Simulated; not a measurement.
# NZnSr, PBE: a self-consistent calculation at fixed positions

Program: an electronic-structure code (development build), plane waves with its own PAW datasets. The cell is a known structure type with other elements put in, then strained and with its atoms displaced. It was generated, and needn't be a real material.

## Input

Lengths are in Å, energies in eV and positions fractional. Keys for the starting density, mixing and convergence are left out.

```yaml
crystal:
  lattice:
    - [-0.080816, 2.90835, 2.848341]
    - [2.802314, -0.00101, 2.768535]
    - [2.842372, 2.868601, -0.041067]
  atoms:
    - { symbol: "N", position: [0.020798, 0.971839, 0.046401] }
    - { symbol: Zn, position: [0.70723, 0.767428, 0.768155] }
    - { symbol: Sr, position: [0.222292, 0.224977, 0.212055] }
kpoints:
  mp_grid: { grid: [5, 6, 5], shift: [0.5, 0.0, 0.5] }
magnetization:
  spin_polarized: false
scf:
  occupations: { method: cold, width: 0.0578 }
  lower_state_search: "off"
hamiltonian:
  pseudopotentials: { kind: paw }
  xc: pbe
basis:
  ecutwfc: 420
```

## Result

- Free energy: -7245.1918 eV per cell, -2415.0639 eV per atom (its zero depends on the PAW datasets)
- Energy extrapolated to zero smearing: -7245.1918 eV per cell
- Valence electrons: 27
- k-points at the start of the run: 76
- Spin: not polarised

Electrons near each atom are the smooth valence density's integral over a sphere (radii in Å: N 1.02, Zn 1.40, Sr 1.40). The spheres may overlap, only waves up to 11 Å⁻¹ are summed, and the values aren't ionic charges.

| Atom | Electrons |
|---|---|
| N 1 | 4.75 |
| Zn 2 | 11.25 |
| Sr 3 | 8.61 |

Long-wave Fourier components of the smooth valence density, as its integral over the cell times exp(-iG·r), in electrons:

| h k l | d, Å | Re | Im |
|---|---|---|---|
| 1 0 0 | 3.380 | 2.33 | 2.83 |
| 0 0 1 | 3.318 | 5.87 | 2.58 |
| 0 1 0 | 3.255 | 5.44 | 4.25 |
| 1 1 1 | 3.254 | 1.22 | -5.36 |
| 1 0 1 | 2.889 | -9.22 | -4.41 |
| 0 1 1 | 2.861 | -8.79 | -0.20 |
| 1 1 0 | 2.827 | -8.91 | -2.52 |
| 1 0 -1 | 2.055 | 10.7 | 2.62 |
| 1 -1 0 | 2.047 | 10.5 | 1.79 |
| 2 1 1 | 2.034 | 9.84 | 2.79 |
| 1 1 2 | 2.019 | 9.78 | 0.15 |
| 0 1 -1 | 2.007 | 10.6 | 0.76 |
| 1 2 1 | 1.970 | 9.85 | 0.85 |
| 2 0 1 | 1.757 | 2.78 | -4.69 |

This state isn't known to be the ground state.
